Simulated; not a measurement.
# YLiS2, Hartree-Fock: a self-consistent calculation at fixed positions

Program: an electronic-structure code (development build), plane waves with its own PAW datasets. The cell is a known structure type with other elements put in, at an estimated volume. It was generated, and needn't be a real material.

## Input

Lengths are in Å, energies in eV and positions fractional. Keys for the starting density, mixing and convergence are left out.

```yaml
crystal:
  lattice:
    - [3.603426, 0.0, 0.0]
    - [-1.801713, 3.120664, 0.0]
    - [-1.801713, 1.040221, 6.779277]
  atoms:
    - { symbol: "Y", position: [0.5, 0.5, 0.5] }
    - { symbol: Li, position: [0.0, 0.0, 0.0] }
    - { symbol: S, position: [0.2309, 0.7691, 0.6927] }
    - { symbol: S, position: [0.7691, 0.2309, 0.3073] }
kpoints:
  mp_grid: { grid: [4, 4, 2], shift: [0, 0, 0] }
magnetization:
  spin_polarized: false
scf:
  occupations: { method: gaussian, width: 0.0482 }
hamiltonian:
  pseudopotentials: { kind: paw }
  xc: hf
basis:
  ecutwfc: 420
```

## Result

The hybrid ran on the mesh above. Its free energy and density were then corrected to a 6×6×3 mesh, by adding the change that a PBE run showed between the two meshes.

- Free energy: -5789.8571 eV per cell, -1447.4643 eV per atom (its zero depends on the PAW datasets)
- Valence electrons: 26
- k-points at the start of the run: 14
- Spin: not polarised

Electrons near each atom are the smooth valence density's integral over a sphere (radii in Å: Y 1.40, Li 1.40, S 1.32). The spheres may overlap, only waves up to 11 Å⁻¹ are summed, and the values aren't ionic charges.

| Atom | Electrons |
|---|---|
| Y 1 | 9.30 |
| Li 2 | 2.28 |
| S 3 | 5.76 |
| S 4 | 5.76 |

Long-wave Fourier components of the smooth valence density, as its integral over the cell times exp(-iG·r), in electrons:

| h k l | d, Å | Re | Im |
|---|---|---|---|
| 0 0 1 | 6.779 | -10.3 | 0.00 |
| 0 0 2 | 3.390 | 2.81 | 0.00 |
| 0 1 0 | 3.085 | -2.86 | 0.00 |
| 1 0 0 | 3.085 | -2.86 | 0.00 |
| 1 -1 -1 | 3.085 | -2.86 | 0.00 |
| 1 0 -1 | 2.983 | 1.68 | 0.00 |
| 1 -1 0 | 2.983 | 1.67 | 0.00 |
| 0 1 1 | 2.983 | 1.68 | 0.00 |
| 0 1 -1 | 2.660 | 10.1 | 0.00 |
| 1 0 1 | 2.660 | 10.1 | 0.00 |
| 1 -1 -2 | 2.660 | 10.1 | 0.00 |
| 1 0 -2 | 2.476 | -0.36 | 0.00 |
| 1 -1 1 | 2.476 | -0.36 | 0.00 |
| 0 1 2 | 2.476 | -0.36 | 0.00 |

This state isn't known to be the ground state.
